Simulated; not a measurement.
# Ru2C2O6, a composed functional: a self-consistent calculation at fixed positions

Program: an electronic-structure code (development build), plane waves with its own PAW datasets. The cell is disordered. It was generated, and needn't be a real material.

## Input

Lengths are in Å, energies in eV and positions fractional. Keys for the starting density, mixing and convergence are left out.

```yaml
crystal:
  lattice:
    - [4.754004, -0.365002, -0.670242]
    - [-0.371304, 5.627497, 0.346947]
    - [-0.391572, 0.440049, 3.848171]
  atoms:
    - { symbol: Ru, position: [0.842991, 0.730451, 0.711672] }
    - { symbol: Ru, position: [0.383485, 0.34988, 0.892994] }
    - { symbol: C, position: [0.538314, 0.130707, 0.504918] }
    - { symbol: C, position: [0.546363, 0.817232, 0.101218] }
    - { symbol: O, position: [0.191574, 0.548034, 0.252416] }
    - { symbol: O, position: [0.906807, 0.045131, 0.032579] }
    - { symbol: O, position: [0.915787, 0.140276, 0.439303] }
    - { symbol: O, position: [0.819232, 0.475644, 0.28133] }
    - { symbol: O, position: [0.870464, 0.322889, 0.744625] }
    - { symbol: O, position: [0.18317, 0.859833, 0.302864] }
kpoints:
  mp_grid: { grid: [4, 3, 5], shift: [0.0, 0.0, 0.5] }
magnetization:
  spin_polarized: false
scf:
  occupations: { method: gaussian, width: 0.1653 }
  lower_state_search: "off"
hamiltonian:
  pseudopotentials: { kind: paw }
  xc: { exchange: rpw86, correlation: lda }
basis:
  ecutwfc: 420
```

## Result

- Free energy: -15912.1070 eV per cell, -1591.2107 eV per atom (its zero depends on the PAW datasets)
- Energy extrapolated to zero smearing: -15912.0392 eV per cell
- Valence electrons: 76
- k-points at the start of the run: 31
- Spin: not polarised

Electrons near each atom are the smooth valence density's integral over a sphere (radii in Å: Ru 1.40, C 1.06, O 0.95). The spheres may overlap, only waves up to 11 Å⁻¹ are summed, and the values aren't ionic charges.

| Atom | Electrons |
|---|---|
| Ru 1 | 14.66 |
| Ru 2 | 14.59 |
| C 3 | 3.22 |
| C 4 | 3.14 |
| O 5 | 5.43 |
| O 6 | 5.47 |
| O 7 | 5.45 |
| O 8 | 5.46 |
| O 9 | 5.52 |
| O 10 | 5.39 |

Long-wave Fourier components of the smooth valence density, as its integral over the cell times exp(-iG·r), in electrons:

| h k l | d, Å | Re | Im |
|---|---|---|---|
| 0 1 0 | 5.525 | -6.80 | -2.49 |
| 1 0 0 | 4.639 | 10.1 | 7.99 |
| 1 -1 0 | 3.762 | 8.52 | -3.25 |
| 0 0 1 | 3.732 | 3.08 | 4.30 |
| 1 1 0 | 3.375 | -0.25 | 9.76 |
| 0 1 1 | 3.332 | -0.68 | -7.91 |
| 1 0 -1 | 3.291 | 1.80 | -4.21 |
| 1 -1 -1 | 3.131 | 4.78 | -11.3 |
| 0 1 -1 | 2.898 | -6.05 | -1.05 |
| 0 2 0 | 2.762 | -6.15 | 5.84 |
| 1 0 1 | 2.633 | -14.8 | -7.56 |
| 1 1 -1 | 2.598 | 7.22 | 16.5 |
| 1 -2 0 | 2.497 | -6.25 | 3.36 |
| 1 1 1 | 2.418 | -6.06 | -3.25 |

This state isn't known to be the ground state.
